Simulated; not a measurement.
# Hg4Cd4F4S4, r2SCAN: a self-consistent calculation at fixed positions

Program: an electronic-structure code (development build), plane waves with its own PAW datasets. The cell is a known structure type with other elements put in, at an estimated volume. It was generated, and needn't be a real material.

## Input

Lengths are in Å, energies in eV and positions fractional. Keys for the starting density, mixing and convergence are left out.

```yaml
crystal:
  lattice:
    - [8.510099, 0.0, 0.0]
    - [4.25505, -8.679487, 0.0]
    - [0.0, 0.0, -4.357275]
  atoms:
    - { symbol: Hg, position: [0.7382, 0.0, 0.5] }
    - { symbol: Hg, position: [0.2618, 0.0, 0.5] }
    - { symbol: Hg, position: [0.8529, 0.2942, 0.5] }
    - { symbol: Hg, position: [0.1471, 0.7058, 0.5] }
    - { symbol: Cd, position: [0.5736, 0.2794, 0.0] }
    - { symbol: Cd, position: [0.4264, 0.7206, 0.0] }
    - { symbol: Cd, position: [0.853, 0.7206, 0.0] }
    - { symbol: Cd, position: [0.147, 0.2794, 0.0] }
    - { symbol: F, position: [0.7525, 0.495, 0.0] }
    - { symbol: F, position: [0.2475, 0.505, 0.0] }
    - { symbol: F, position: [0.5, 0.0, 0.0] }
    - { symbol: F, position: [0.0, 0.0, 0.0] }
    - { symbol: S, position: [0.6078, 0.2586, 0.5] }
    - { symbol: S, position: [0.3922, 0.7414, 0.5] }
    - { symbol: S, position: [0.8664, 0.7414, 0.5] }
    - { symbol: S, position: [0.1336, 0.2586, 0.5] }
kpoints:
  mp_grid: { grid: [3, 2, 4], shift: [0.5, 0.5, 0.5] }
magnetization:
  spin_polarized: false
scf:
  occupations: { method: gaussian, width: 0.0931 }
  lower_state_search: "off"
hamiltonian:
  pseudopotentials: { kind: paw }
  xc: r2scan
basis:
  ecutwfc: 500
```

## Result

- Free energy: -95236.2559 eV per cell, -5952.2660 eV per atom (its zero depends on the PAW datasets)
- Energy extrapolated to zero smearing: -95236.2312 eV per cell
- Valence electrons: 212
- k-points at the start of the run: 6
- Spin: not polarised

Electrons near each atom are the smooth valence density's integral over a sphere (radii in Å: Hg 1.40, Cd 1.40, F 0.96, S 1.32). The spheres may overlap, only waves up to 11 Å⁻¹ are summed, and the values aren't ionic charges.

| Atom | Electrons |
|---|---|
| Hg 1 | 18.82 |
| Hg 2 | 18.82 |
| Hg 3 | 18.80 |
| Hg 4 | 18.80 |
| Cd 5 | 19.05 |
| Cd 6 | 19.05 |
| Cd 7 | 19.05 |
| Cd 8 | 19.05 |
| F 9 | 6.64 |
| F 10 | 6.64 |
| F 11 | 6.63 |
| F 12 | 6.63 |
| S 13 | 6.01 |
| S 14 | 6.01 |
| S 15 | 6.01 |
| S 16 | 6.01 |

Long-wave Fourier components of the smooth valence density, as its integral over the cell times exp(-iG·r), in electrons:

| h k l | d, Å | Re | Im |
|---|---|---|---|
| 0 1 0 | 8.680 | 12.2 | 0.00 |
| 1 0 0 | 7.641 | 7.61 | 0.00 |
| 1 1 0 | 7.641 | 7.61 | 0.00 |
| 1 2 0 | 4.785 | -19.0 | 0.00 |
| 1 -1 0 | 4.785 | -19.0 | 0.00 |
| 0 0 1 | 4.357 | 11.6 | 0.00 |
| 0 2 0 | 4.340 | -46.1 | 0.00 |
| 2 1 0 | 4.255 | -47.2 | 0.00 |
| 0 1 1 | 3.894 | -32.0 | 0.00 |
| 0 1 -1 | 3.894 | -32.0 | 0.00 |
| 2 0 0 | 3.821 | -26.2 | 0.00 |
| 2 2 0 | 3.821 | -26.2 | 0.00 |
| 1 0 1 | 3.785 | -23.3 | 0.00 |
| 1 0 -1 | 3.785 | -23.3 | 0.00 |

This state isn't known to be the ground state.
